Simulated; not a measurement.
# Bi2Li2O4, r2SCAN: a self-consistent calculation at fixed positions

Program: an electronic-structure code (development build), plane waves with its own PAW datasets. The cell is a known structure type with other elements put in, at an estimated volume. It was generated, and needn't be a real material.

## Input

Lengths are in Å, energies in eV and positions fractional. Keys for the starting density, mixing and convergence are left out.

```yaml
crystal:
  lattice:
    - [0.0, 4.490314, 0.0]
    - [4.490314, 0.0, 0.0]
    - [2.245157, 2.245157, -4.793908]
  atoms:
    - { symbol: Bi, position: [0.0, 0.0, 0.0] }
    - { symbol: Bi, position: [0.75, 0.25, 0.5] }
    - { symbol: Li, position: [0.5, 0.5, 0.0] }
    - { symbol: Li, position: [0.25, 0.75, 0.5] }
    - { symbol: O, position: [0.25, 0.25, 0.5] }
    - { symbol: O, position: [0.0, 0.5, 0.0] }
    - { symbol: O, position: [0.5, 0.0, 0.0] }
    - { symbol: O, position: [0.75, 0.75, 0.5] }
kpoints:
  mp_grid: { grid: [5, 5, 4], shift: [0.5, 0.5, 0.5] }
magnetization:
  spin_polarized: false
scf:
  occupations: { method: fermi_dirac, width: 0.0306 }
  lower_state_search: "off"
hamiltonian:
  pseudopotentials: { kind: paw }
  xc: r2scan
basis:
  ecutwfc: 500
```

## Result

- Free energy: -27507.0644 eV per cell, -3438.3830 eV per atom (its zero depends on the PAW datasets)
- Energy extrapolated to zero smearing: -27507.0643 eV per cell
- Valence electrons: 60
- k-points at the start of the run: 30
- Spin: not polarised

Electrons near each atom are the smooth valence density's integral over a sphere (radii in Å: Bi 1.40, Li 1.40, O 0.95). The spheres may overlap, only waves up to 11 Å⁻¹ are summed, and the values aren't ionic charges.

| Atom | Electrons |
|---|---|
| Bi 1 | 12.89 |
| Bi 2 | 12.89 |
| Li 3 | 2.85 |
| Li 4 | 2.85 |
| O 5 | 5.71 |
| O 6 | 5.71 |
| O 7 | 5.71 |
| O 8 | 5.71 |

Long-wave Fourier components of the smooth valence density, as the integral over the cell of the density times exp(-iG·r), in electrons:

| h k l | d, Å | Re | Im |
|---|---|---|---|
| 0 1 0 | 4.066 | 7.96 | -7.96 |
| 0 1 1 | 4.066 | 7.96 | 7.96 |
| 1 0 0 | 4.066 | 7.96 | 7.96 |
| 1 0 1 | 4.066 | 7.96 | -7.96 |
| 1 1 0 | 2.647 | 0.55 | 0.00 |
| 1 1 2 | 2.647 | 0.55 | 0.00 |
| 1 -1 1 | 2.647 | 0.55 | 0.00 |
| 1 -1 -1 | 2.647 | 0.55 | 0.00 |
| 0 1 2 | 2.604 | 4.98 | -4.98 |
| 0 1 -1 | 2.604 | 4.98 | 4.98 |
| 1 0 2 | 2.604 | 4.98 | 4.98 |
| 1 0 -1 | 2.604 | 4.98 | -4.98 |
| 0 0 2 | 2.397 | 30.6 | 0.00 |
| 0 2 1 | 2.245 | 28.3 | 0.00 |

This state isn't known to be the ground state.
